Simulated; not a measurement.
# WSr2O6Cr, PBE +U: a self-consistent calculation at fixed positions

Program: an electronic-structure code (development build), plane waves with its own PAW datasets. The cell is a known structure type with other elements put in, then strained and with its atoms displaced. It was generated, and needn't be a real material.

## Input

Lengths are in Å, energies in eV and positions fractional. Keys for the starting density, mixing and convergence are left out.

```yaml
crystal:
  lattice:
    - [-0.003334, 3.886801, 3.883764]
    - [3.879023, -0.003294, 3.883724]
    - [3.871867, 3.879605, 0.003862]
  atoms:
    - { symbol: W, position: [0.000696, 0.039069, 0.984087] }
    - { symbol: Sr, position: [0.266688, 0.267925, 0.227733] }
    - { symbol: Sr, position: [0.723109, 0.784937, 0.740662] }
    - { symbol: O, position: [0.734231, 0.255011, 0.286854] }
    - { symbol: O, position: [0.185175, 0.764261, 0.272723] }
    - { symbol: O, position: [0.206747, 0.765194, 0.800225] }
    - { symbol: O, position: [0.750141, 0.259172, 0.729743] }
    - { symbol: O, position: [0.252864, 0.241818, 0.739957] }
    - { symbol: O, position: [0.697636, 0.806179, 0.252993] }
    - { symbol: Cr, position: [0.494911, 0.502683, 0.510357] }
kpoints:
  mp_grid: { grid: [4, 4, 4], shift: [0.0, 0.0, 0.5] }
magnetization:
  spin_polarized: true
scf:
  occupations: { method: fermi_dirac, width: 0.0817 }
hamiltonian:
  pseudopotentials: { kind: paw }
  xc: pbe
  hubbard:
    projectors: all-electron-ortho-atomic
    sites:
      - { species: Cr, l: d, u_eff: 5.84 }
      - { species: W, l: d, u_eff: 2.62 }
    double_counting: amf
basis:
  ecutwfc: 420
```

## Result

- Free energy: -24266.8207 eV per cell, -2426.6821 eV per atom (its zero depends on the PAW datasets)
- Energy extrapolated to zero smearing: -24266.8206 eV per cell
- Valence electrons: 84
- k-points at the start of the run: 32
- Spin: collinear, with every site's spin moment under 0.01 μB

Electrons near each atom are the smooth valence density's integral over a sphere (radii in Å: W 1.40, Sr 1.40, O 0.95, Cr 1.40). The spheres may overlap, only waves up to 11 Å⁻¹ are summed, and the values aren't ionic charges.

| Atom | Electrons |
|---|---|
| W 1 | 13.91 |
| Sr 2 | 8.12 |
| Sr 3 | 8.11 |
| O 4 | 5.80 |
| O 5 | 5.80 |
| O 6 | 5.85 |
| O 7 | 5.82 |
| O 8 | 5.91 |
| O 9 | 5.76 |
| Cr 10 | 14.48 |

Long-wave Fourier components of the smooth valence density, as its integral over the cell times exp(-iG·r), in electrons:

| h k l | d, Å | Re | Im |
|---|---|---|---|
| 1 0 0 | 4.486 | -2.10 | 0.01 |
| 0 1 0 | 4.486 | 1.64 | -2.60 |
| 1 1 1 | 4.481 | 0.23 | -0.71 |
| 0 0 1 | 4.475 | -2.40 | 1.48 |
| 1 0 1 | 3.885 | 18.0 | -2.16 |
| 1 1 0 | 3.882 | 17.5 | 2.05 |
| 0 1 1 | 3.877 | 18.0 | -0.13 |
| 1 -1 0 | 2.748 | 14.5 | 1.62 |
| 2 1 1 | 2.747 | 15.7 | -5.11 |
| 0 1 -1 | 2.744 | 14.6 | -0.16 |
| 1 2 1 | 2.744 | 14.9 | -1.49 |
| 1 0 -1 | 2.742 | 15.4 | -3.58 |
| 1 1 2 | 2.741 | 15.7 | 2.18 |
| 2 0 1 | 2.344 | -4.17 | -0.75 |

This state isn't known to be the ground state.
